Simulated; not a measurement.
# K4Pb2Cd2, a composed functional: a self-consistent calculation at fixed positions

Program: an electronic-structure code (development build), plane waves with its own PAW datasets. The cell is strained, with displaced atoms. It was generated, and needn't be a real material.

## Input

Lengths are in Å, energies in eV and positions fractional. Keys for the starting density, mixing and convergence are left out.

```yaml
crystal:
  lattice:
    - [-6.394913, 0.008973, 0.017462]
    - [-0.008835, -4.291834, 5.388311]
    - [-0.020787, 4.278199, 5.377604]
  atoms:
    - { symbol: K, position: [0.775856, 0.355169, 0.999443] }
    - { symbol: K, position: [0.247134, 0.03355, 0.33376] }
    - { symbol: K, position: [0.764348, 0.978968, 0.68279] }
    - { symbol: K, position: [0.28446, 0.704479, 0.951854] }
    - { symbol: Pb, position: [0.742122, 0.790866, 0.218217] }
    - { symbol: Pb, position: [0.228505, 0.22709, 0.817158] }
    - { symbol: Cd, position: [0.970247, 0.478304, 0.506247] }
    - { symbol: Cd, position: [0.480829, 0.514475, 0.444313] }
kpoints:
  mp_grid: { grid: [3, 3, 3], shift: [0.0, 0.0, 0.0] }
magnetization:
  spin_polarized: false
scf:
  occupations: { method: methfessel_paxton, width: 0.0485 }
  lower_state_search: "off"
hamiltonian:
  pseudopotentials: { kind: paw }
  xc: { exchange: r2scan, correlation: pbe }
basis:
  ecutwfc: 500
```

## Result

- Free energy: -46545.1327 eV per cell, -5818.1416 eV per atom (its zero depends on the PAW datasets)
- Energy extrapolated to zero smearing: -46545.1327 eV per cell
- Valence electrons: 104
- k-points at the start of the run: 14
- Spin: not polarised

Electrons near each atom are the smooth valence density's integral over a sphere (radii in Å: K 1.40, Pb 1.40, Cd 1.40). The spheres may overlap, only waves up to 11 Å⁻¹ are summed, and the values aren't ionic charges.

| Atom | Electrons |
|---|---|
| K 1 | 7.85 |
| K 2 | 7.84 |
| K 3 | 7.84 |
| K 4 | 7.85 |
| Pb 5 | 12.11 |
| Pb 6 | 12.07 |
| Cd 7 | 18.68 |
| Cd 8 | 18.68 |

Long-wave Fourier components of the smooth valence density, as its integral over the cell times exp(-iG·r), in electrons:

| h k l | d, Å | Re | Im |
|---|---|---|---|
| 0 1 0 | 6.713 | -23.2 | -0.42 |
| 0 0 1 | 6.697 | -19.9 | -3.66 |
| 1 0 0 | 6.395 | 1.27 | 1.30 |
| 0 1 1 | 5.383 | 39.7 | 3.48 |
| 1 0 1 | 4.638 | 8.42 | 5.76 |
| 1 1 0 | 4.633 | -10.2 | -9.85 |
| 1 -1 0 | 4.628 | 11.7 | 5.82 |
| 1 0 -1 | 4.612 | -10.2 | -10.6 |
| 0 1 -1 | 4.285 | 4.94 | -3.73 |
| 1 1 1 | 4.129 | -1.02 | -2.30 |
| 1 -1 -1 | 4.107 | 2.70 | 6.49 |
| 1 -1 1 | 3.564 | -11.7 | -8.59 |
| 1 1 -1 | 3.555 | 10.9 | 2.81 |
| 0 2 0 | 3.357 | 17.2 | 4.57 |

This state isn't known to be the ground state.
